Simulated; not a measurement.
# Cs4Mo2O8, a composed functional: a self-consistent calculation at fixed positions

Program: an electronic-structure code (development build), plane waves with its own PAW datasets. The cell is a slab in vacuum. It was generated, and needn't be a real material.

## Input

Lengths are in Å, energies in eV and positions fractional. Keys for the starting density, mixing and convergence are left out.

```yaml
crystal:
  lattice:
    - [8.915056, 0.0, 0.0]
    - [0.249869, -6.7267, 0.0]
    - [0.0, 0.0, 22.31871449]
  atoms:
    - { symbol: Cs, position: [0.035424, 0.568843, 0.55751657] }
    - { symbol: Cs, position: [0.546685, 0.574011, 0.56780485] }
    - { symbol: Cs, position: [0.185208, 0.123485, 0.47683558] }
    - { symbol: Cs, position: [0.838978, 0.642322, 0.38084631] }
    - { symbol: Mo, position: [0.69884, 0.12067, 0.4769834] }
    - { symbol: Mo, position: [0.323164, 0.620134, 0.39327649] }
    - { symbol: O, position: [0.513589, 0.106441, 0.47443967] }
    - { symbol: O, position: [0.523225, 0.631322, 0.39432483] }
    - { symbol: O, position: [0.283517, 0.303704, 0.61915369] }
    - { symbol: O, position: [0.279042, 0.858166, 0.61756431] }
    - { symbol: O, position: [0.231567, 0.60517, 0.46411264] }
    - { symbol: O, position: [0.768189, 0.875928, 0.51992395] }
    - { symbol: O, position: [0.770333, 0.13155, 0.39286102] }
    - { symbol: O, position: [0.780118, 0.312777, 0.51070123] }
kpoints:
  mp_grid: { grid: [2, 3, 1], shift: [0.0, 0.5, 0.0] }
magnetization:
  spin_polarized: false
scf:
  occupations: { method: fermi_dirac }
  lower_state_search: "off"
hamiltonian:
  pseudopotentials: { kind: paw }
  xc: { exchange: slater, correlation: vwn5 }
efield:
  axis: 3
  dipole_correction: true
basis:
  ecutwfc: 420
```

## Result

- Free energy: -36140.4883 eV per cell, -2581.4635 eV per atom (its zero depends on the PAW datasets)
- Energy extrapolated to zero smearing: -36140.1102 eV per cell
- Valence electrons: 112
- k-points at the start of the run: 4
- Spin: not polarised

Electrons near each atom are the smooth valence density's integral over a sphere (radii in Å: Cs 1.40, Mo 1.40, O 0.95). The spheres may overlap, only waves up to 11 Å⁻¹ are summed, and the values aren't ionic charges.

| Atom | Electrons |
|---|---|
| Cs 1 | 6.68 |
| Cs 2 | 6.66 |
| Cs 3 | 6.66 |
| Cs 4 | 6.66 |
| Mo 5 | 14.29 |
| Mo 6 | 13.17 |
| O 7 | 5.79 |
| O 8 | 5.58 |
| O 9 | 5.17 |
| O 10 | 5.16 |
| O 11 | 5.61 |
| O 12 | 5.50 |
| O 13 | 5.49 |
| O 14 | 5.78 |

Long-wave Fourier components of the smooth valence density, as its integral over the cell times exp(-iG·r), in electrons:

| h k l | d, Å | Re | Im |
|---|---|---|---|
| 0 0 1 | 22.319 | -97.6 | -11.4 |
| 0 0 2 | 11.159 | 61.9 | 17.5 |
| 1 0 0 | 8.909 | -13.4 | 2.08 |
| 1 0 1 | 8.274 | 18.9 | -1.35 |
| 1 0 -1 | 8.274 | 3.62 | -7.50 |
| 0 0 3 | 7.440 | -22.2 | -16.3 |
| 1 0 2 | 6.962 | -15.5 | 4.43 |
| 1 0 -2 | 6.962 | 4.03 | 15.9 |
| 0 1 0 | 6.727 | -7.89 | 4.03 |
| 0 1 1 | 6.441 | 9.53 | 2.49 |
| 0 1 -1 | 6.441 | -0.57 | -4.14 |
| 0 1 2 | 5.761 | -2.03 | -10.1 |
| 0 1 -2 | 5.761 | 9.92 | -3.84 |
| 1 0 3 | 5.710 | 3.80 | -8.80 |

This state isn't known to be the ground state.
